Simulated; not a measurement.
# ZrC3H9O, a composed functional: a self-consistent calculation at fixed positions

Program: an electronic-structure code (development build), plane waves with its own PAW datasets. The system is an isolated atom, molecule or cluster in a periodic box.

## Input

Lengths are in Å, energies in eV and positions fractional. Keys for the starting density, mixing and convergence are left out.

```yaml
crystal:
  lattice:
    - [14.763754, 0.0, 0.0]
    - [0.0, 14.127393, 0.0]
    - [0.0, 0.0, 13.985384]
  atoms:
    - { symbol: Zr, position: [0.482259796, 0.480586456, 0.535196953] }
    - { symbol: C, position: [0.363988119, 0.590877479, 0.532298935] }
    - { symbol: H, position: [0.323091568, 0.585600811, 0.593098656] }
    - { symbol: H, position: [0.395256537, 0.662354945, 0.522080227] }
    - { symbol: H, position: [0.325826008, 0.577006501, 0.47392195] }
    - { symbol: C, position: [0.617154567, 0.568018012, 0.538329539] }
    - { symbol: H, position: [0.622126528, 0.613210133, 0.60149056] }
    - { symbol: H, position: [0.676908432, 0.518305242, 0.531724297] }
    - { symbol: H, position: [0.633159478, 0.609035653, 0.467089302] }
    - { symbol: C, position: [0.475424075, 0.386905017, 0.403394655] }
    - { symbol: H, position: [0.408318, 0.346636368, 0.401435602] }
    - { symbol: H, position: [0.479011325, 0.425532819, 0.341073532] }
    - { symbol: H, position: [0.526062725, 0.337645055, 0.41016416] }
    - { symbol: O, position: [0.476061437, 0.407067291, 0.658926468] }
kpoints:
  mp_grid: { grid: [1, 1, 1], shift: [0.0, 0.0, 0.0] }
magnetization:
  spin_polarized: true
scf:
  occupations: { method: fermi_dirac }
hamiltonian:
  pseudopotentials: { kind: paw }
  xc: { exchange: { pbe: 0.4, rpw86: 0.6 }, correlation: lyp }
basis:
  ecutwfc: 420
```

## Result

- Free energy: -5680.4997 eV per cell, -405.7500 eV per atom (its zero depends on the PAW datasets)
- Energy extrapolated to zero smearing: -5680.4263 eV per cell
- Valence electrons: 39
- k-points at the start of the run: 1
- Spin: collinear
- Total spin moment of the cell: about 0.9 μB

Electrons near each atom are the smooth valence density's integral over a sphere (radii in Å: Zr 1.40, C 1.06, H 0.66, O 0.95). The spheres may overlap, only waves up to 11 Å⁻¹ are summed, and the values aren't ionic charges. The spin moments are the program's own, from other spheres that don't overlap.

| Atom | Electrons | Spin moment, μB |
|---|---|---|
| Zr 1 | 10.06 | 0.01 |
| C 2 | 4.49 | 0.02 |
| H 3 | 0.92 | 0.00 |
| H 4 | 0.83 | 0.00 |
| H 5 | 0.98 | 0.00 |
| C 6 | 4.25 | 0.02 |
| H 7 | 0.86 | 0.00 |
| H 8 | 0.82 | 0.00 |
| H 9 | 0.77 | 0.00 |
| C 10 | 4.50 | 0.02 |
| H 11 | 0.80 | 0.00 |
| H 12 | 0.95 | 0.00 |
| H 13 | 0.95 | 0.00 |
| O 14 | 5.42 | 0.44 |

Long-wave Fourier components of the smooth valence density, as its integral over the cell times exp(-iG·r), in electrons:

| h k l | d, Å | Re | Im |
|---|---|---|---|
| 1 0 0 | 14.764 | -32.9 | -3.67 |
| 0 1 0 | 14.127 | -32.8 | -2.51 |
| 0 0 1 | 13.985 | -32.7 | 6.39 |
| 1 1 0 | 10.207 | 27.2 | 7.22 |
| 1 -1 0 | 10.207 | 28.3 | -1.82 |
| 1 0 1 | 10.153 | 27.5 | -2.45 |
| 1 0 -1 | 10.153 | 26.9 | 8.25 |
| 0 1 1 | 9.939 | 26.8 | -5.82 |
| 0 1 -1 | 9.939 | 28.6 | 6.24 |
| 1 1 1 | 8.245 | -22.9 | 0.97 |
| 1 1 -1 | 8.245 | -23.0 | -9.48 |
| 1 -1 1 | 8.245 | -23.9 | 5.07 |
| 1 -1 -1 | 8.245 | -22.5 | -4.95 |
| 2 0 0 | 7.382 | 19.6 | 5.72 |

This state isn't known to be the ground state.
